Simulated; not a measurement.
# Ce4Se3O4, PBE: a self-consistent calculation at fixed positions

Program: an electronic-structure code (development build), plane waves with its own PAW datasets. The cell is strained, with displaced atoms. It was generated, and needn't be a real material.

## Input

Lengths are in Å, energies in eV and positions fractional. Keys for the starting density, mixing and convergence are left out.

```yaml
crystal:
  lattice:
    - [-8.753401, 0.135517, 0.175399]
    - [0.064437, -4.144604, 0.047289]
    - [-0.165805, 1.996557, 6.571922]
  atoms:
    - { symbol: Ce, position: [0.003645, 0.012579, 0.010277] }
    - { symbol: Ce, position: [0.493814, 0.019764, 0.031055] }
    - { symbol: Ce, position: [0.767282, 0.688726, 0.364972] }
    - { symbol: Ce, position: [0.246305, 0.668908, 0.364296] }
    - { symbol: Se, position: [0.642573, 0.359921, 0.719932] }
    - { symbol: Se, position: [0.357212, 0.363789, 0.72905] }
    - { symbol: Se, position: [0.012871, 0.288619, 0.620822] }
    - { symbol: O, position: [0.751667, 0.098745, 0.170558] }
    - { symbol: O, position: [0.243617, 0.064707, 0.176861] }
    - { symbol: O, position: [0.001403, 0.587762, 0.173971] }
    - { symbol: O, position: [0.508194, 0.597989, 0.222975] }
kpoints:
  mp_grid: { grid: [2, 5, 3], shift: [0.0, 0.5, 0.5] }
magnetization:
  spin_polarized: false
scf:
  occupations: { method: fermi_dirac }
  lower_state_search: "off"
hamiltonian:
  pseudopotentials: { kind: paw }
  xc: pbe
basis:
  ecutwfc: 420
```

## Result

- Free energy: -44998.6327 eV per cell, -4090.7848 eV per atom (its zero depends on the PAW datasets)
- Energy extrapolated to zero smearing: -44998.0704 eV per cell
- Valence electrons: 120
- k-points at the start of the run: 16
- Spin: not polarised

Electrons near each atom are the smooth valence density's integral over a sphere (radii in Å: Ce 1.40, Se 1.40, O 0.95). The spheres may overlap, only waves up to 11 Å⁻¹ are summed, and the values aren't ionic charges.

| Atom | Electrons |
|---|---|
| Ce 1 | 9.32 |
| Ce 2 | 9.33 |
| Ce 3 | 9.27 |
| Ce 4 | 9.28 |
| Se 5 | 15.01 |
| Se 6 | 15.00 |
| Se 7 | 14.98 |
| O 8 | 5.64 |
| O 9 | 5.67 |
| O 10 | 5.68 |
| O 11 | 5.63 |

Long-wave Fourier components of the smooth valence density, as its integral over the cell times exp(-iG·r), in electrons:

| h k l | d, Å | Re | Im |
|---|---|---|---|
| 1 0 0 | 8.745 | -2.12 | -1.67 |
| 0 0 1 | 6.590 | -0.17 | 1.38 |
| 1 0 1 | 5.369 | -5.39 | -7.16 |
| 1 0 -1 | 5.163 | -7.12 | 6.95 |
| 2 0 0 | 4.372 | 7.38 | -1.66 |
| 0 1 0 | 3.979 | -11.6 | -20.5 |
| 0 1 -1 | 3.925 | -14.2 | 17.8 |
| 2 0 1 | 3.714 | 12.1 | 11.5 |
| 1 -1 0 | 3.647 | 6.97 | -0.31 |
| 1 -1 1 | 3.639 | 1.37 | 1.28 |
| 1 1 0 | 3.597 | 6.32 | 0.38 |
| 2 0 -1 | 3.577 | 8.90 | -8.37 |
| 1 1 -1 | 3.526 | 4.47 | -0.71 |
| 0 0 2 | 3.295 | -25.2 | -24.3 |

This state isn't known to be the ground state.
